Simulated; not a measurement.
# Si2IPd2, a composed functional: a self-consistent calculation at fixed positions

Program: an electronic-structure code (development build), plane waves with its own PAW datasets. The cell is a known structure type with other elements put in, at an estimated volume. It was generated, and needn't be a real material.

## Input

Lengths are in Å, energies in eV and positions fractional. Keys for the starting density, mixing and convergence are left out.

```yaml
crystal:
  lattice:
    - [0.0, 4.46107883, 0.0]
    - [4.46107883, 0.0, 0.0]
    - [2.23053991, 2.23053991, -5.1110925]
  atoms:
    - { symbol: Si, position: [0.375, 0.375, 0.25] }
    - { symbol: Si, position: [0.625, 0.625, 0.75] }
    - { symbol: I, position: [0.0, 0.0, 0.0] }
    - { symbol: Pd, position: [0.75, 0.25, 0.5] }
    - { symbol: Pd, position: [0.25, 0.75, 0.5] }
kpoints:
  mp_grid: { grid: [5, 5, 4], shift: [0.0, 0.0, 0.0] }
magnetization:
  spin_polarized: false
scf:
  occupations: { method: tetrahedron }
  lower_state_search: "off"
hamiltonian:
  pseudopotentials: { kind: paw }
  xc: { exchange: slater, correlation: pbe }
basis:
  ecutwfc: 420
```

## Result

- Free energy: -22070.1422 eV per cell, -4414.0284 eV per atom (its zero depends on the PAW datasets)
- Valence electrons: 61
- k-points at the start of the run: 33
- Spin: not polarised

Electrons near each atom are the smooth valence density's integral over a sphere (radii in Å: Si 1.40, I 1.40, Pd 1.40). The spheres may overlap, only waves up to 11 Å⁻¹ are summed, and the values aren't ionic charges.

| Atom | Electrons |
|---|---|
| Si 1 | 3.14 |
| Si 2 | 3.14 |
| I 3 | 14.90 |
| Pd 4 | 17.22 |
| Pd 5 | 17.22 |

Long-wave Fourier components of the smooth valence density, as its integral over the cell times exp(-iG·r), in electrons:

| h k l | d, Å | Re | Im |
|---|---|---|---|
| 0 0 1 | 5.111 | -16.8 | 0.00 |
| 0 1 0 | 4.089 | 9.77 | 0.00 |
| 0 1 1 | 4.089 | 9.77 | 0.00 |
| 1 0 0 | 4.089 | 9.77 | 0.00 |
| 1 0 1 | 4.089 | 9.77 | 0.00 |
| 1 1 1 | 3.155 | -11.4 | 0.00 |
| 1 -1 0 | 3.155 | -11.4 | 0.00 |
| 0 1 2 | 2.708 | 10.1 | 0.00 |
| 0 1 -1 | 2.708 | 10.1 | 0.00 |
| 1 0 2 | 2.708 | 10.1 | 0.00 |
| 1 0 -1 | 2.708 | 10.1 | 0.00 |
| 1 1 0 | 2.684 | 30.0 | 0.00 |
| 1 1 2 | 2.684 | 30.0 | 0.00 |
| 1 -1 1 | 2.684 | 30.0 | 0.00 |

This state isn't known to be the ground state.
